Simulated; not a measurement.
# GeH, Hartree-Fock: a self-consistent calculation at fixed positions

Program: an electronic-structure code (development build), plane waves with its own PAW datasets. The cell is a known structure type with other elements put in, at an estimated volume. It was generated, and needn't be a real material.

## Input

Lengths are in Å, energies in eV and positions fractional. Keys for the starting density, mixing and convergence are left out.

```yaml
crystal:
  lattice:
    - [0.0, 2.363969, 2.363969]
    - [2.363969, 0.0, 2.363969]
    - [2.363969, 2.363969, 0.0]
  atoms:
    - { symbol: Ge, position: [0.25, 0.25, 0.25] }
    - { symbol: H, position: [0.0, 0.0, 0.0] }
kpoints:
  mp_grid: { grid: [4, 4, 4], shift: [0, 0, 0] }
magnetization:
  spin_polarized: false
scf:
  occupations: { method: fermi_dirac, width: 0.0189 }
hamiltonian:
  pseudopotentials: { kind: paw }
  xc: hf
basis:
  ecutwfc: 420
```

## Result

The hybrid ran on the mesh above. Its free energy and density were then corrected to a 7×7×7 mesh, by adding the change that a PBE run showed between the two meshes.

- Free energy: -4268.5910 eV per cell, -2134.2955 eV per atom (its zero depends on the PAW datasets)
- Valence electrons: 15
- k-points at the start of the run: 8
- Spin: not polarised

Electrons near each atom are the smooth valence density's integral over a sphere (radii in Å: Ge 1.40, H 0.66). The spheres may overlap, only waves up to 11 Å⁻¹ are summed, and the values aren't ionic charges.

| Atom | Electrons |
|---|---|
| Ge 1 | 12.60 |
| H 2 | 0.66 |

Long-wave Fourier components of the smooth valence density, as its integral over the cell times exp(-iG·r), in electrons:

| h k l | d, Å | Re | Im |
|---|---|---|---|
| 0 1 0 | 2.730 | 0.65 | -9.08 |
| 1 0 0 | 2.730 | 0.65 | -9.08 |
| 1 1 1 | 2.730 | 0.65 | 9.08 |
| 0 0 1 | 2.730 | 0.65 | -9.08 |
| 0 1 1 | 2.364 | -7.67 | 0.00 |
| 1 0 1 | 2.364 | -7.67 | 0.00 |
| 1 1 0 | 2.364 | -7.67 | 0.00 |
| 1 -1 0 | 1.672 | 6.64 | 0.00 |
| 1 2 1 | 1.672 | 6.64 | 0.00 |
| 2 1 1 | 1.672 | 6.64 | 0.00 |
| 0 1 -1 | 1.672 | 6.64 | 0.00 |
| 1 0 -1 | 1.672 | 6.64 | 0.00 |
| 1 1 2 | 1.672 | 6.64 | 0.00 |
| 0 1 2 | 1.425 | 0.19 | 5.39 |

A later search on this cell and these settings reached a lower state, so the state above isn't the ground state.
